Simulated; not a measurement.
# V2Mn2, ωPBEh: a self-consistent calculation at fixed positions

Program: an electronic-structure code (development build), plane waves with its own PAW datasets. The cell is a known structure type with other elements put in, at an estimated volume. It was generated, and needn't be a real material.

## Input

Lengths are in Å, energies in eV and positions fractional. Keys for the starting density, mixing and convergence are left out.

```yaml
crystal:
  lattice:
    - [3.576837, 0.0, 0.0]
    - [-1.788419, 3.097636, 0.0]
    - [0.0, 0.0, 5.002388]
  atoms:
    - { symbol: V, position: [0.3333, 0.6667, 0.25] }
    - { symbol: V, position: [0.6666, 0.3333, 0.75] }
    - { symbol: Mn, position: [0.0, 0.0, 0.0] }
    - { symbol: Mn, position: [0.0, 0.0, 0.5] }
kpoints:
  mp_grid: { grid: [4, 4, 2], shift: [0, 0, 0] }
magnetization:
  spin_polarized: false
scf:
  occupations: { method: cold, width: 0.0373 }
hamiltonian:
  pseudopotentials: { kind: paw }
  xc: wpbeh
basis:
  ecutwfc: 420
```

## Result

The hybrid ran on the mesh above. Its free energy and density were then corrected to a 6×6×4 mesh, by adding the change that a PBE run showed between the two meshes.

- Free energy: -13615.1796 eV per cell, -3403.7949 eV per atom (its zero depends on the PAW datasets)
- Valence electrons: 56
- k-points at the start of the run: 14
- Spin: not polarised

Electrons near each atom are the smooth valence density's integral over a sphere (radii in Å: V 1.40, Mn 1.40). The spheres may overlap, only waves up to 11 Å⁻¹ are summed, and the values aren't ionic charges.

| Atom | Electrons |
|---|---|
| V 1 | 12.41 |
| V 2 | 12.41 |
| Mn 3 | 15.15 |
| Mn 4 | 15.15 |

Long-wave Fourier components of the smooth valence density, as its integral over the cell times exp(-iG·r), in electrons:

| h k l | d, Å | Re | Im |
|---|---|---|---|
| 0 1 0 | 3.098 | 12.8 | 0.00 |
| 1 0 0 | 3.098 | 12.8 | 0.00 |
| 1 -1 0 | 3.098 | 12.8 | 0.00 |
| 0 1 1 | 2.634 | 12.8 | 0.00 |
| 0 1 -1 | 2.634 | -12.8 | 0.00 |
| 1 0 1 | 2.634 | -12.8 | 0.00 |
| 1 0 -1 | 2.634 | 12.8 | 0.00 |
| 1 -1 1 | 2.634 | 12.8 | 0.00 |
| 1 -1 -1 | 2.634 | -12.8 | 0.00 |
| 0 0 2 | 2.501 | 3.88 | 0.00 |
| 0 1 2 | 1.946 | 19.8 | 0.00 |
| 0 1 -2 | 1.946 | 19.8 | 0.00 |
| 1 0 2 | 1.946 | 19.8 | 0.00 |
| 1 0 -2 | 1.946 | 19.8 | 0.00 |

This state isn't known to be the ground state.
